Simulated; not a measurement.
# Y2Ir4, a composed functional: a self-consistent calculation at fixed positions

Program: an electronic-structure code (development build), plane waves with its own PAW datasets. The cell is a known structure type with other elements put in, then strained and with its atoms displaced. It was generated, and needn't be a real material.

## Input

Lengths are in Å, energies in eV and positions fractional. Keys for the starting density, mixing and convergence are left out.

```yaml
crystal:
  lattice:
    - [0.038371, 3.586462, 3.788199]
    - [3.698661, -0.020381, 3.84695]
    - [3.79217, 3.738723, -0.11389]
  atoms:
    - { symbol: "Y", position: [0.977744, 0.024006, 0.020063] }
    - { symbol: "Y", position: [0.165611, 0.368485, 0.249384] }
    - { symbol: Ir, position: [0.642277, 0.583398, 0.633696] }
    - { symbol: Ir, position: [0.146728, 0.680052, 0.596275] }
    - { symbol: Ir, position: [0.646686, 0.616399, 0.152564] }
    - { symbol: Ir, position: [0.633717, 0.114432, 0.5979] }
kpoints:
  mp_grid: { grid: [4, 4, 4], shift: [0.5, 0.0, 0.0] }
magnetization:
  spin_polarized: false
scf:
  occupations: { method: fermi_dirac }
  lower_state_search: "off"
hamiltonian:
  pseudopotentials: { kind: paw }
  xc: { exchange: r2scan, correlation: pbesol }
basis:
  ecutwfc: 500
```

## Result

- Free energy: -55583.5838 eV per cell, -9263.9306 eV per atom (its zero depends on the PAW datasets)
- Energy extrapolated to zero smearing: -55583.5283 eV per cell
- Valence electrons: 90
- k-points at the start of the run: 32
- Spin: not polarised

Electrons near each atom are the smooth valence density's integral over a sphere (radii in Å: Y 1.40, Ir 1.40). The spheres may overlap, only waves up to 11 Å⁻¹ are summed, and the values aren't ionic charges.

| Atom | Electrons |
|---|---|
| Y 1 | 9.04 |
| Y 2 | 9.28 |
| Ir 3 | 16.41 |
| Ir 4 | 16.35 |
| Ir 5 | 16.37 |
| Ir 6 | 16.25 |

Long-wave Fourier components of the smooth valence density, as its integral over the cell times exp(-iG·r), in electrons:

| h k l | d, Å | Re | Im |
|---|---|---|---|
| 0 0 1 | 4.475 | -15.5 | 5.70 |
| 0 1 0 | 4.326 | -14.5 | 11.8 |
| 1 1 1 | 4.301 | -13.0 | -7.09 |
| 1 0 0 | 4.237 | -5.77 | 14.5 |
| 1 1 0 | 3.871 | 6.51 | 0.12 |
| 0 1 1 | 3.724 | 0.56 | 2.67 |
| 1 0 1 | 3.668 | 3.43 | -3.55 |
| 0 1 -1 | 2.725 | 6.49 | -6.18 |
| 1 0 -1 | 2.702 | 8.44 | 3.59 |
| 1 2 1 | 2.666 | 5.74 | -17.5 |
| 1 1 2 | 2.661 | 8.76 | 3.16 |
| 2 1 1 | 2.604 | 8.43 | 2.96 |
| 1 -1 0 | 2.569 | 4.67 | -0.02 |
| 1 1 -1 | 2.362 | 7.82 | -17.6 |

This state isn't known to be the ground state.
